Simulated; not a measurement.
# Ag3Er3Sn3, PBE: a self-consistent calculation at fixed positions

Program: an electronic-structure code (development build), plane waves with its own PAW datasets. The cell is a known structure type with other elements put in, then strained and with its atoms displaced. It was generated, and needn't be a real material.

## Input

Lengths are in Å, energies in eV and positions fractional. Keys for the starting density, mixing and convergence are left out.

```yaml
crystal:
  lattice:
    - [3.753429, 6.573291, -0.023001]
    - [-3.73505, 6.56268, -0.082387]
    - [0.035082, -0.035945, 4.453626]
  atoms:
    - { symbol: Ag, position: [0.043261, 0.919171, 0.030231] }
    - { symbol: Ag, position: [0.275973, 0.380989, 0.500331] }
    - { symbol: Ag, position: [0.672767, 0.641224, 0.557949] }
    - { symbol: Er, position: [0.554705, 0.414545, 0.891711] }
    - { symbol: Er, position: [0.421902, 0.996851, 0.003137] }
    - { symbol: Er, position: [0.046256, 0.559644, 0.017485] }
    - { symbol: Sn, position: [0.213794, 0.770434, 0.490225] }
    - { symbol: Sn, position: [0.714253, 0.066637, 0.488582] }
    - { symbol: Sn, position: [0.960032, 0.237533, 0.466644] }
kpoints:
  mp_grid: { grid: [3, 3, 4], shift: [0.0, 0.0, 0.0] }
magnetization:
  spin_polarized: false
scf:
  occupations: { method: fermi_dirac }
  lower_state_search: "off"
hamiltonian:
  pseudopotentials: { kind: paw }
  xc: pbe
basis:
  ecutwfc: 420
```

## Result

- Free energy: -77103.7715 eV per cell, -8567.0857 eV per atom (its zero depends on the PAW datasets)
- Energy extrapolated to zero smearing: -77102.9171 eV per cell
- Valence electrons: 165
- k-points at the start of the run: 19
- Spin: not polarised

Electrons near each atom are the smooth valence density's integral over a sphere (radii in Å: Ag 1.40, Er 1.40, Sn 1.40). The spheres may overlap, only waves up to 11 Å⁻¹ are summed, and the values aren't ionic charges.

| Atom | Electrons |
|---|---|
| Ag 1 | 18.37 |
| Ag 2 | 18.28 |
| Ag 3 | 18.12 |
| Er 4 | 20.08 |
| Er 5 | 19.92 |
| Er 6 | 20.10 |
| Sn 7 | 12.51 |
| Sn 8 | 12.35 |
| Sn 9 | 12.32 |

Long-wave Fourier components of the smooth valence density, as its integral over the cell times exp(-iG·r), in electrons:

| h k l | d, Å | Re | Im |
|---|---|---|---|
| 1 1 0 | 6.567 | 5.63 | 10.6 |
| 1 0 0 | 6.513 | 0.56 | -11.6 |
| 0 1 0 | 6.497 | -10.4 | 2.52 |
| 0 0 1 | 4.453 | 2.56 | 7.98 |
| 2 1 0 | 3.784 | 24.0 | 18.9 |
| 1 2 0 | 3.775 | 17.5 | -9.36 |
| 1 -1 0 | 3.744 | -1.25 | -11.8 |
| 1 1 -1 | 3.713 | -5.25 | 0.94 |
| 0 1 -1 | 3.711 | 9.32 | 23.8 |
| 1 0 1 | 3.686 | -6.50 | -30.0 |
| 1 0 -1 | 3.666 | 11.1 | 6.16 |
| 1 1 1 | 3.658 | 1.09 | 12.5 |
| 0 1 1 | 3.636 | 12.5 | -4.32 |
| 2 2 0 | 3.284 | 16.6 | 7.02 |

This state isn't known to be the ground state.
